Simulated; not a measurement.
# Zr2, PBE: a self-consistent calculation at fixed positions

Program: an electronic-structure code (development build), plane waves with its own PAW datasets. The system is an isolated atom, molecule or cluster in a periodic box.

## Input

Lengths are in Å, energies in eV and positions fractional. Keys for the starting density, mixing and convergence are left out.

```yaml
crystal:
  lattice:
    - [14.14446, 0.0, 0.0]
    - [0.0, 9.791602, 0.0]
    - [0.0, 0.0, 11.951354]
  atoms:
    - { symbol: Zr, position: [0.197073, 0.239269, 0.985971] }
    - { symbol: Zr, position: [0.418584, 0.141633, 0.050095] }
kpoints:
  mp_grid: { grid: [1, 1, 1], shift: [0.0, 0.0, 0.0] }
magnetization:
  spin_polarized: false
scf:
  occupations: { method: methfessel_paxton, width: 0.157 }
  lower_state_search: "off"
hamiltonian:
  pseudopotentials: { kind: paw }
  xc: pbe
basis:
  ecutwfc: 420
```

## Result

- Free energy: -8355.7255 eV per cell, -4177.8627 eV per atom (its zero depends on the PAW datasets)
- Energy extrapolated to zero smearing: -8355.7200 eV per cell
- Valence electrons: 24
- k-points at the start of the run: 1
- Spin: not polarised

Electrons near each atom are the smooth valence density's integral over a sphere (radii in Å: Zr 1.40). The spheres may overlap, only waves up to 11 Å⁻¹ are summed, and the values aren't ionic charges.

| Atom | Electrons |
|---|---|
| Zr 1 | 9.69 |
| Zr 2 | 9.69 |

Long-wave Fourier components of the smooth valence density, as its integral over the cell times exp(-iG·r), in electrons:

| h k l | d, Å | Re | Im |
|---|---|---|---|
| 1 0 0 | 14.145 | -6.29 | -16.5 |
| 0 0 1 | 11.951 | 22.0 | -2.50 |
| 0 1 0 | 9.792 | 7.65 | -19.5 |
| 1 0 1 | 9.129 | -6.25 | -12.1 |
| 1 0 -1 | 9.129 | -4.73 | -18.5 |
| 1 1 0 | 8.051 | -19.5 | -0.21 |
| 1 -1 0 | 8.051 | 8.50 | -7.73 |
| 0 1 1 | 7.574 | 5.33 | -20.0 |
| 0 1 -1 | 7.574 | 8.52 | -16.1 |
| 2 0 0 | 7.072 | -2.93 | 2.60 |
| 1 1 1 | 6.677 | -16.6 | 1.70 |
| 1 1 -1 | 6.677 | -19.5 | -2.43 |
| 1 -1 1 | 6.677 | 4.86 | -5.54 |
| 1 -1 -1 | 6.677 | 11.4 | -8.18 |

This state isn't known to be the ground state.
